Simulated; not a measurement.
# Pb2Cu2Se8Gd4, r2SCAN: a self-consistent calculation at fixed positions

Program: an electronic-structure code (development build), plane waves with its own PAW datasets. The cell is a known structure type with other elements put in, then strained and with its atoms displaced. It was generated, and needn't be a real material.

## Input

Lengths are in Å, energies in eV and positions fractional. Keys for the starting density, mixing and convergence are left out.

```yaml
crystal:
  lattice:
    - [4.067527, 0.027833, -0.107759]
    - [1.986133, -7.257029, -0.177216]
    - [0.373533, -0.249828, -13.714524]
  atoms:
    - { symbol: Pb, position: [0.156101, 0.771808, 0.75337] }
    - { symbol: Pb, position: [0.894426, 0.203806, 0.242234] }
    - { symbol: Cu, position: [0.819383, 0.316983, 0.742818] }
    - { symbol: Cu, position: [0.185335, 0.66019, 0.245238] }
    - { symbol: Se, position: [0.014548, 0.999705, 0.984826] }
    - { symbol: Se, position: [0.034079, 0.998821, 0.501284] }
    - { symbol: Gd, position: [0.405166, 0.262372, 0.937587] }
    - { symbol: Gd, position: [0.661742, 0.727165, 0.446567] }
    - { symbol: Gd, position: [0.666551, 0.750035, 0.063566] }
    - { symbol: Gd, position: [0.374697, 0.254153, 0.571514] }
    - { symbol: Se, position: [0.451715, 0.144915, 0.74105] }
    - { symbol: Se, position: [0.575596, 0.88506, 0.250917] }
    - { symbol: Se, position: [0.270339, 0.475979, 0.377111] }
    - { symbol: Se, position: [0.755675, 0.506089, 0.889483] }
    - { symbol: Se, position: [0.750191, 0.527399, 0.625068] }
    - { symbol: Se, position: [0.222326, 0.4994, 0.111435] }
kpoints:
  mp_grid: { grid: [5, 3, 2], shift: [0.0, 0.0, 0.5] }
magnetization:
  spin_polarized: false
scf:
  occupations: { method: fermi_dirac }
  lower_state_search: standard
hamiltonian:
  pseudopotentials: { kind: paw }
  xc: r2scan
basis:
  ecutwfc: 500
```

## Result

- Free energy: -118303.0764 eV per cell, -7393.9423 eV per atom (its zero depends on the PAW datasets)
- Energy extrapolated to zero smearing: -118302.7835 eV per cell
- Valence electrons: 266
- k-points at the start of the run: 15
- Spin: not polarised

Electrons near each atom are the smooth valence density's integral over a sphere (radii in Å: Pb 1.40, Cu 1.40, Se 1.40, Gd 1.40). The spheres may overlap, only waves up to 11 Å⁻¹ are summed, and the values aren't ionic charges.

| Atom | Electrons |
|---|---|
| Pb 1 | 11.71 |
| Pb 2 | 11.72 |
| Cu 3 | 18.99 |
| Cu 4 | 18.85 |
| Se 5 | 15.18 |
| Se 6 | 15.13 |
| Gd 7 | 15.90 |
| Gd 8 | 15.80 |
| Gd 9 | 15.92 |
| Gd 10 | 15.97 |
| Se 11 | 15.44 |
| Se 12 | 15.16 |
| Se 13 | 15.23 |
| Se 14 | 15.22 |
| Se 15 | 15.32 |
| Se 16 | 15.31 |

Long-wave Fourier components of the smooth valence density, as its integral over the cell times exp(-iG·r), in electrons:

| h k l | d, Å | Re | Im |
|---|---|---|---|
| 0 0 1 | 13.693 | 1.33 | 3.38 |
| 0 1 0 | 7.267 | -24.8 | -1.91 |
| 0 0 2 | 6.847 | -9.77 | -4.97 |
| 0 1 1 | 6.516 | 48.7 | 1.16 |
| 0 1 -1 | 6.326 | -50.4 | 0.99 |
| 0 1 2 | 5.075 | 13.4 | 5.43 |
| 0 1 -2 | 4.897 | 11.5 | 3.95 |
| 0 0 3 | 4.564 | 5.75 | 5.74 |
| 0 1 3 | 3.929 | 11.2 | -2.64 |
| 1 0 0 | 3.928 | -4.15 | 1.92 |
| 1 1 0 | 3.898 | -3.50 | 5.95 |
| 1 0 1 | 3.819 | -22.3 | -1.96 |
| 1 1 1 | 3.811 | 27.7 | 11.3 |
| 0 1 -3 | 3.804 | -17.8 | -13.7 |

This state isn't known to be the ground state.
